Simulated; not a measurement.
# Sn2Ti2Co2Hg, PBE: a self-consistent calculation at fixed positions

Program: an electronic-structure code (development build), plane waves with its own PAW datasets. The cell is a crystal's, with a point defect. It was generated, and needn't be a real material.

## Input

Lengths are in Å, energies in eV and positions fractional. Keys for the starting density, mixing and convergence are left out.

```yaml
crystal:
  lattice:
    - [-3.291171, 0.020081, 3.275475]
    - [3.286151, -0.001311, 3.270454]
    - [-0.021392, 6.506651, 0.01877]
  atoms:
    - { symbol: Sn, position: [0.987077, 0.006716, 0.483553] }
    - { symbol: Sn, position: [0.494978, 0.496465, 0.997839] }
    - { symbol: Ti, position: [0.015843, 0.499274, 0.250492] }
    - { symbol: Ti, position: [0.524786, 0.998529, 0.746623] }
    - { symbol: Co, position: [0.005889, 0.995248, 0.011924] }
    - { symbol: Co, position: [0.488171, 0.507046, 0.500698] }
    - { symbol: Hg, position: [0.977779, 0.45261, 0.720027] }
kpoints:
  mp_grid: { grid: [4, 4, 3], shift: [0.5, 0.0, 0.5] }
magnetization:
  spin_polarized: false
scf:
  occupations: { method: fermi_dirac }
  lower_state_search: "off"
hamiltonian:
  pseudopotentials: { kind: paw }
  xc: pbe
basis:
  ecutwfc: 420
```

## Result

- Free energy: -41110.8058 eV per cell, -5872.9723 eV per atom (its zero depends on the PAW datasets)
- Energy extrapolated to zero smearing: -41110.6974 eV per cell
- Valence electrons: 106
- k-points at the start of the run: 24
- Spin: not polarised

Electrons near each atom are the smooth valence density's integral over a sphere (radii in Å: Sn 1.40, Ti 1.40, Co 1.39, Hg 1.40). The spheres may overlap, only waves up to 11 Å⁻¹ are summed, and the values aren't ionic charges.

| Atom | Electrons |
|---|---|
| Sn 1 | 12.40 |
| Sn 2 | 12.29 |
| Ti 3 | 10.81 |
| Ti 4 | 10.77 |
| Co 5 | 16.24 |
| Co 6 | 16.33 |
| Hg 7 | 18.77 |

Long-wave Fourier components of the smooth valence density, as its integral over the cell times exp(-iG·r), in electrons:

| h k l | d, Å | Re | Im |
|---|---|---|---|
| 0 0 1 | 6.506 | -3.58 | 15.3 |
| 1 0 0 | 4.643 | 16.0 | 1.66 |
| 0 1 0 | 4.636 | -15.4 | -4.29 |
| 1 0 1 | 3.795 | 1.79 | -5.81 |
| 0 1 -1 | 3.777 | 6.93 | -0.19 |
| 0 1 1 | 3.775 | 15.1 | 1.77 |
| 1 0 -1 | 3.764 | 10.1 | 3.84 |
| 1 -1 0 | 3.289 | 15.1 | 6.11 |
| 1 1 0 | 3.273 | 16.3 | -2.62 |
| 0 0 2 | 3.253 | 15.5 | -5.24 |
| 1 -1 1 | 2.943 | 0.26 | -17.0 |
| 1 1 1 | 2.931 | 6.98 | -11.8 |
| 1 -1 -1 | 2.927 | 4.85 | 9.70 |
| 1 1 -1 | 2.917 | -2.47 | 12.9 |

This state isn't known to be the ground state.
